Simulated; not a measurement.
# Ba2S6Ta2, a composed functional: a self-consistent calculation at fixed positions

Program: an electronic-structure code (development build), plane waves with its own PAW datasets. The cell matches entry 4343774 of the Crystallography Open Database, at 1.005 times its volume per atom.

## Input

Lengths are in Å, energies in eV and positions fractional. Keys for the starting density, mixing and convergence are left out.

```yaml
crystal:
  lattice:
    - [6.858055, 0.0, 0.0]
    - [-3.429028, 5.93925, 0.0]
    - [0.0, 0.0, 5.754115]
  atoms:
    - { symbol: Ba, position: [0.3333, 0.6667, 0.75] }
    - { symbol: Ba, position: [0.6666, 0.3333, 0.25] }
    - { symbol: S, position: [0.1686, 0.3372, 0.25] }
    - { symbol: S, position: [0.8314, 0.1686, 0.75] }
    - { symbol: S, position: [0.6628, 0.8314, 0.25] }
    - { symbol: S, position: [0.8314, 0.6628, 0.75] }
    - { symbol: S, position: [0.1686, 0.8314, 0.25] }
    - { symbol: S, position: [0.3372, 0.1686, 0.75] }
    - { symbol: Ta, position: [0.0, 0.0, 0.0] }
    - { symbol: Ta, position: [0.0, 0.0, 0.5] }
kpoints:
  mp_grid: { grid: [3, 3, 3], shift: [0.0, 0.0, 0.0] }
magnetization:
  spin_polarized: false
scf:
  occupations: { method: fermi_dirac }
  lower_state_search: "off"
hamiltonian:
  pseudopotentials: { kind: paw }
  xc: { exchange: r2scan, correlation: pbe }
basis:
  ecutwfc: 500
```

## Result

- Free energy: -37265.7916 eV per cell, -3726.5792 eV per atom (its zero depends on the PAW datasets)
- Energy extrapolated to zero smearing: -37265.7691 eV per cell
- Valence electrons: 82
- k-points at the start of the run: 8
- Spin: not polarised

Electrons near each atom are the smooth valence density's integral over a sphere (radii in Å: Ba 1.40, S 1.32, Ta 1.40). The spheres may overlap, only waves up to 11 Å⁻¹ are summed, and the values aren't ionic charges.

| Atom | Electrons |
|---|---|
| Ba 1 | 7.29 |
| Ba 2 | 7.29 |
| S 3 | 5.52 |
| S 4 | 5.52 |
| S 5 | 5.52 |
| S 6 | 5.52 |
| S 7 | 5.52 |
| S 8 | 5.52 |
| Ta 9 | 11.30 |
| Ta 10 | 11.30 |

Long-wave Fourier components of the smooth valence density, as its integral over the cell times exp(-iG·r), in electrons:

| h k l | d, Å | Re | Im |
|---|---|---|---|
| 0 1 0 | 5.939 | 18.6 | 0.00 |
| 1 0 0 | 5.939 | 18.5 | 0.00 |
| 1 -1 0 | 5.939 | 18.5 | 0.00 |
| 0 1 1 | 4.133 | -2.06 | 0.00 |
| 0 1 -1 | 4.133 | 2.06 | 0.00 |
| 1 0 1 | 4.133 | 2.06 | 0.00 |
| 1 0 -1 | 4.133 | -2.06 | 0.00 |
| 1 -1 1 | 4.133 | -2.06 | 0.00 |
| 1 -1 -1 | 4.133 | 2.06 | 0.00 |
| 1 -2 0 | 3.429 | 16.8 | 0.00 |
| 1 1 0 | 3.429 | 16.8 | 0.00 |
| 2 -1 0 | 3.429 | 16.8 | 0.01 |
| 0 2 0 | 2.970 | 1.73 | 0.00 |
| 2 0 0 | 2.970 | 1.73 | 0.00 |

This state isn't known to be the ground state.
